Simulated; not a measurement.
# Mg2Ge2Cl6, a composed functional: a self-consistent calculation at fixed positions

Program: an electronic-structure code (development build), plane waves with its own PAW datasets. The cell is a known structure type with other elements put in, at an estimated volume. It was generated, and needn't be a real material.

## Input

Lengths are in Å, energies in eV and positions fractional. Keys for the starting density, mixing and convergence are left out.

```yaml
crystal:
  lattice:
    - [3.108486, 5.384055, 0.0]
    - [-3.108486, 5.384055, 0.0]
    - [-3.108486, 1.794681, 5.76809]
  atoms:
    - { symbol: Mg, position: [0.359, 0.282, 0.077] }
    - { symbol: Mg, position: [0.641, 0.718, 0.923] }
    - { symbol: Ge, position: [0.15363, 0.69274, 0.46089] }
    - { symbol: Ge, position: [0.84637, 0.30726, 0.53911] }
    - { symbol: Cl, position: [0.5606, 0.2231, 0.7308] }
    - { symbol: Cl, position: [0.2163, 0.8298, 0.7308] }
    - { symbol: Cl, position: [0.9539, 0.4855, 0.7308] }
    - { symbol: Cl, position: [0.4394, 0.7769, 0.2692] }
    - { symbol: Cl, position: [0.7837, 0.1702, 0.2692] }
    - { symbol: Cl, position: [0.0461, 0.5145, 0.2692] }
kpoints:
  mp_grid: { grid: [4, 4, 3], shift: [0.0, 0.5, 0.5] }
magnetization:
  spin_polarized: false
scf:
  occupations: { method: cold, width: 0.0291 }
  lower_state_search: "off"
hamiltonian:
  pseudopotentials: { kind: paw }
  xc: { exchange: rpw86, correlation: lyp }
basis:
  ecutwfc: 420
```

## Result

- Free energy: -19102.0797 eV per cell, -1910.2080 eV per atom (its zero depends on the PAW datasets)
- Energy extrapolated to zero smearing: -19102.0799 eV per cell
- Valence electrons: 90
- k-points at the start of the run: 24
- Spin: not polarised

Electrons near each atom are the smooth valence density's integral over a sphere (radii in Å: Mg 1.40, Ge 1.40, Cl 1.28). The spheres may overlap, only waves up to 11 Å⁻¹ are summed, and the values aren't ionic charges.

| Atom | Electrons |
|---|---|
| Mg 1 | 8.98 |
| Mg 2 | 8.98 |
| Ge 3 | 13.20 |
| Ge 4 | 13.20 |
| Cl 5 | 6.40 |
| Cl 6 | 6.40 |
| Cl 7 | 6.40 |
| Cl 8 | 6.40 |
| Cl 9 | 6.40 |
| Cl 10 | 6.40 |

Long-wave Fourier components of the smooth valence density, as its integral over the cell times exp(-iG·r), in electrons:

| h k l | d, Å | Re | Im |
|---|---|---|---|
| 0 0 1 | 5.768 | -12.5 | 0.00 |
| 0 1 1 | 5.141 | 5.51 | 0.00 |
| 1 0 0 | 5.141 | 5.52 | 0.00 |
| 1 1 0 | 5.141 | 5.51 | 0.00 |
| 0 1 0 | 4.571 | -15.0 | 0.00 |
| 1 0 -1 | 4.571 | -15.0 | 0.00 |
| 1 1 1 | 4.571 | -15.0 | 0.00 |
| 0 1 2 | 3.372 | -26.7 | 0.00 |
| 1 0 1 | 3.372 | -26.7 | 0.00 |
| 1 1 -1 | 3.372 | -26.7 | 0.00 |
| 1 2 1 | 3.108 | 23.5 | 0.00 |
| 1 -1 -1 | 3.108 | 23.5 | 0.00 |
| 2 1 0 | 3.108 | 23.5 | 0.00 |
| 0 1 -1 | 2.911 | 5.05 | 0.00 |

This state isn't known to be the ground state.
